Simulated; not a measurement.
# W2Ca2O20Sr2Sb4, r2SCAN: a self-consistent calculation at fixed positions

Program: an electronic-structure code (development build), plane waves with its own PAW datasets. The cell is a stack of two films. It was generated, and needn't be a real material.

## Input

Lengths are in Å, energies in eV and positions fractional. Keys for the starting density, mixing and convergence are left out.

```yaml
crystal:
  lattice:
    - [5.101421, -0.015948, -0.033613]
    - [0.008654, -5.343239, 0.04139]
    - [-0.100963, -0.120342, 15.412624]
  atoms:
    - { symbol: W, position: [0.614945, 0.802545, 0.267628] }
    - { symbol: W, position: [0.618427, 0.314902, 0.128299] }
    - { symbol: Ca, position: [0.119314, 0.315113, 0.316856] }
    - { symbol: Ca, position: [0.09992, 0.816272, 0.067279] }
    - { symbol: O, position: [0.835291, 0.142307, 0.232607] }
    - { symbol: O, position: [0.399331, 0.484896, 0.237601] }
    - { symbol: O, position: [0.396819, 0.968967, 0.155412] }
    - { symbol: O, position: [0.827623, 0.652524, 0.154019] }
    - { symbol: O, position: [0.87813, 0.650955, 0.344091] }
    - { symbol: O, position: [0.354768, 0.986602, 0.344622] }
    - { symbol: O, position: [0.348195, 0.470482, 0.041098] }
    - { symbol: O, position: [0.857564, 0.146344, 0.048287] }
    - { symbol: Sr, position: [0.707514, 0.269344, 0.55533] }
    - { symbol: Sr, position: [0.205439, 0.269323, 0.850332] }
    - { symbol: Sb, position: [0.198037, 0.767481, 0.653753] }
    - { symbol: Sb, position: [0.714769, 0.762365, 0.95168] }
    - { symbol: Sb, position: [0.201764, 0.752385, 0.452641] }
    - { symbol: Sb, position: [0.696654, 0.762526, 0.746413] }
    - { symbol: O, position: [0.904428, 0.55107, 0.439171] }
    - { symbol: O, position: [0.390961, 0.574051, 0.734758] }
    - { symbol: O, position: [0.890439, 0.560276, 0.661803] }
    - { symbol: O, position: [0.391991, 0.551809, 0.958398] }
    - { symbol: O, position: [0.327059, 0.570669, 0.5507] }
    - { symbol: O, position: [0.834697, 0.544471, 0.849766] }
    - { symbol: O, position: [0.527239, 0.954063, 0.441943] }
    - { symbol: O, position: [0.018369, 0.954108, 0.738405] }
    - { symbol: O, position: [0.511075, 0.958806, 0.66382] }
    - { symbol: O, position: [0.011478, 0.96195, 0.962592] }
    - { symbol: O, position: [0.084902, 0.941567, 0.554866] }
    - { symbol: O, position: [0.592757, 0.96696, 0.850028] }
kpoints:
  mp_grid: { grid: [4, 4, 2], shift: [0.5, 0.5, 0.5] }
magnetization:
  spin_polarized: false
scf:
  occupations: { method: fermi_dirac }
  lower_state_search: "off"
hamiltonian:
  pseudopotentials: { kind: paw }
  xc: r2scan
basis:
  ecutwfc: 500
```

## Result

- Free energy: -68908.0256 eV per cell, -2296.9342 eV per atom (its zero depends on the PAW datasets)
- Energy extrapolated to zero smearing: -68907.9312 eV per cell
- Valence electrons: 248
- k-points at the start of the run: 16
- Spin: not polarised

Electrons near each atom are the smooth valence density's integral over a sphere (radii in Å: W 1.40, Ca 1.40, O 0.95, Sr 1.40, Sb 1.40). The spheres may overlap, only waves up to 11 Å⁻¹ are summed, and the values aren't ionic charges.

| Atom | Electrons |
|---|---|
| W 1 | 12.31 |
| W 2 | 12.20 |
| Ca 3 | 8.84 |
| Ca 4 | 9.46 |
| O 5 | 5.67 |
| O 6 | 5.69 |
| O 7 | 5.63 |
| O 8 | 5.66 |
| O 9 | 5.75 |
| O 10 | 5.66 |
| O 11 | 5.87 |
| O 12 | 5.63 |
| Sr 13 | 8.02 |
| Sr 14 | 8.04 |
| Sb 15 | 14.65 |
| Sb 16 | 13.80 |
| Sb 17 | 14.06 |
| Sb 18 | 14.27 |
| O 19 | 5.79 |
| O 20 | 5.95 |
| O 21 | 5.86 |
| O 22 | 5.93 |
| O 23 | 5.87 |
| O 24 | 5.75 |
| O 25 | 5.61 |
| O 26 | 5.88 |
| O 27 | 5.93 |
| O 28 | 5.92 |
| O 29 | 5.90 |
| O 30 | 5.78 |

Long-wave Fourier components of the smooth valence density, as its integral over the cell times exp(-iG·r), in electrons:

| h k l | d, Å | Re | Im |
|---|---|---|---|
| 0 0 1 | 15.410 | 2.41 | 0.89 |
| 0 0 2 | 7.705 | -7.31 | -8.43 |
| 0 1 0 | 5.343 | 2.56 | 55.3 |
| 0 0 3 | 5.137 | 11.3 | -4.13 |
| 1 0 0 | 5.101 | -4.47 | 7.00 |
| 0 1 1 | 5.072 | -22.2 | -11.0 |
| 0 1 -1 | 5.024 | 20.8 | -14.6 |
| 1 0 -1 | 4.862 | -8.70 | 17.1 |
| 1 0 1 | 4.824 | -5.46 | 29.6 |
| 0 1 2 | 4.423 | -5.14 | -0.82 |
| 0 1 -2 | 4.359 | 2.24 | -0.36 |
| 1 0 -2 | 4.279 | 14.1 | -18.7 |
| 1 0 2 | 4.228 | 11.9 | -9.18 |
| 0 0 4 | 3.853 | 7.13 | 9.92 |

This state isn't known to be the ground state.
